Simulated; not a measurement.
# In4Sr2Te8, PBE: a self-consistent calculation at fixed positions

Program: an electronic-structure code (development build), plane waves with its own PAW datasets. The cell is strained, with displaced atoms. It was generated, and needn't be a real material.

## Input

Lengths are in Å, energies in eV and positions fractional. Keys for the starting density, mixing and convergence are left out.

```yaml
crystal:
  lattice:
    - [3.272826, 5.677436, 0.004912]
    - [3.254731, -5.666941, 0.002426]
    - [-0.012666, -0.002489, -11.264847]
  atoms:
    - { symbol: In, position: [0.237934, 0.766073, 0.019185] }
    - { symbol: In, position: [0.775035, 0.269083, 0.998867] }
    - { symbol: In, position: [0.769727, 0.246037, 0.511062] }
    - { symbol: In, position: [0.258894, 0.770666, 0.500172] }
    - { symbol: Sr, position: [0.516422, 0.53146, 0.750184] }
    - { symbol: Sr, position: [0.502812, 0.501439, 0.23759] }
    - { symbol: Te, position: [0.664022, 0.767035, 0.994798] }
    - { symbol: Te, position: [0.350056, 0.220385, 0.996532] }
    - { symbol: Te, position: [0.805061, 0.653469, 0.497918] }
    - { symbol: Te, position: [0.204636, 0.368459, 0.516589] }
    - { symbol: Te, position: [0.525412, 0.033344, 0.679271] }
    - { symbol: Te, position: [0.969605, 0.484052, 0.835164] }
    - { symbol: Te, position: [0.436054, 0.932636, 0.329607] }
    - { symbol: Te, position: [0.988371, 0.490328, 0.171376] }
kpoints:
  mp_grid: { grid: [3, 3, 2], shift: [0.0, 0.5, 0.5] }
magnetization:
  spin_polarized: false
scf:
  occupations: { method: fermi_dirac }
  lower_state_search: "off"
hamiltonian:
  pseudopotentials: { kind: paw }
  xc: pbe
basis:
  ecutwfc: 420
```

## Result

- Free energy: -85319.4667 eV per cell, -6094.2476 eV per atom (its zero depends on the PAW datasets)
- Energy extrapolated to zero smearing: -85319.4663 eV per cell
- Valence electrons: 200
- k-points at the start of the run: 9
- Spin: not polarised

Electrons near each atom are the smooth valence density's integral over a sphere (radii in Å: In 1.40, Sr 1.40, Te 1.40). The spheres may overlap, only waves up to 11 Å⁻¹ are summed, and the values aren't ionic charges.

| Atom | Electrons |
|---|---|
| In 1 | 11.76 |
| In 2 | 12.07 |
| In 3 | 11.87 |
| In 4 | 12.16 |
| Sr 5 | 8.08 |
| Sr 6 | 8.06 |
| Te 7 | 14.25 |
| Te 8 | 14.31 |
| Te 9 | 14.33 |
| Te 10 | 14.42 |
| Te 11 | 14.40 |
| Te 12 | 14.48 |
| Te 13 | 14.51 |
| Te 14 | 14.50 |

Long-wave Fourier components of the smooth valence density, as its integral over the cell times exp(-iG·r), in electrons:

| h k l | d, Å | Re | Im |
|---|---|---|---|
| 0 0 1 | 11.265 | 1.88 | 1.83 |
| 1 -1 0 | 5.672 | -46.9 | -2.92 |
| 1 0 0 | 5.666 | -17.5 | 1.58 |
| 0 1 0 | 5.650 | -27.9 | 3.41 |
| 0 0 2 | 5.632 | 51.6 | -4.60 |
| 1 -1 -1 | 5.067 | 5.49 | -6.36 |
| 1 0 -1 | 5.066 | 11.6 | 5.72 |
| 1 -1 1 | 5.065 | 4.09 | -3.27 |
| 1 0 1 | 5.057 | -6.24 | 2.61 |
| 0 1 -1 | 5.054 | -15.5 | -4.06 |
| 0 1 1 | 5.047 | 2.93 | -2.82 |
| 1 0 -2 | 3.999 | 10.2 | 0.01 |
| 1 -1 -2 | 3.998 | 4.66 | -2.46 |
| 1 -1 2 | 3.996 | 8.93 | -0.44 |

This state isn't known to be the ground state.
